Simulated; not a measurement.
# SrPb3, a composed functional: a self-consistent calculation at fixed positions

Program: an electronic-structure code (development build), plane waves with its own PAW datasets. The cell is a known structure type with other elements put in, then strained and with its atoms displaced. It was generated, and needn't be a real material.

## Input

Lengths are in Å, energies in eV and positions fractional. Keys for the starting density, mixing and convergence are left out.

```yaml
crystal:
  lattice:
    - [4.936654, 0.003053, 0.010164]
    - [0.003053, 4.935374, 0.002733]
    - [0.010164, 0.002733, 4.929888]
  atoms:
    - { symbol: Sr, position: [0.959253, 0.009132, 0.958583] }
    - { symbol: Pb, position: [0.038061, 0.475137, 0.426354] }
    - { symbol: Pb, position: [0.489239, 0.070769, 0.480301] }
    - { symbol: Pb, position: [0.469073, 0.514635, 0.991279] }
kpoints:
  mp_grid: { grid: [4, 4, 4], shift: [0.0, 0.0, 0.0] }
magnetization:
  spin_polarized: false
scf:
  occupations: { method: fermi_dirac, width: 0.0281 }
  lower_state_search: "off"
hamiltonian:
  pseudopotentials: { kind: paw }
  xc: { exchange: r2scan, correlation: pbe }
basis:
  ecutwfc: 500
```

## Result

- Free energy: -39313.1593 eV per cell, -9828.2898 eV per atom (its zero depends on the PAW datasets)
- Energy extrapolated to zero smearing: -39313.1583 eV per cell
- Valence electrons: 52
- k-points at the start of the run: 36
- Spin: not polarised

Electrons near each atom are the smooth valence density's integral over a sphere (radii in Å: Sr 1.40, Pb 1.40). The spheres may overlap, only waves up to 11 Å⁻¹ are summed, and the values aren't ionic charges.

| Atom | Electrons |
|---|---|
| Sr 1 | 8.06 |
| Pb 2 | 12.10 |
| Pb 3 | 12.07 |
| Pb 4 | 12.06 |

Long-wave Fourier components of the smooth valence density, as its integral over the cell times exp(-iG·r), in electrons:

| h k l | d, Å | Re | Im |
|---|---|---|---|
| 1 0 0 | 4.937 | -4.06 | -3.58 |
| 0 1 0 | 4.935 | -4.63 | -5.74 |
| 0 0 1 | 4.930 | -2.78 | -3.75 |
| 1 0 1 | 3.495 | -3.71 | 0.23 |
| 1 1 0 | 3.492 | -2.83 | 5.84 |
| 0 1 1 | 3.490 | -4.54 | 9.11 |
| 1 -1 0 | 3.488 | -2.17 | 3.19 |
| 0 1 -1 | 3.486 | -2.51 | 1.62 |
| 1 0 -1 | 3.481 | -1.22 | 3.88 |
| 1 1 1 | 2.855 | 24.3 | 3.87 |
| 1 -1 1 | 2.850 | 23.0 | 9.38 |
| 1 1 -1 | 2.845 | 23.6 | -6.98 |
| 1 -1 -1 | 2.845 | 22.3 | -0.83 |
| 2 0 0 | 2.468 | 19.7 | 1.92 |

This state isn't known to be the ground state.
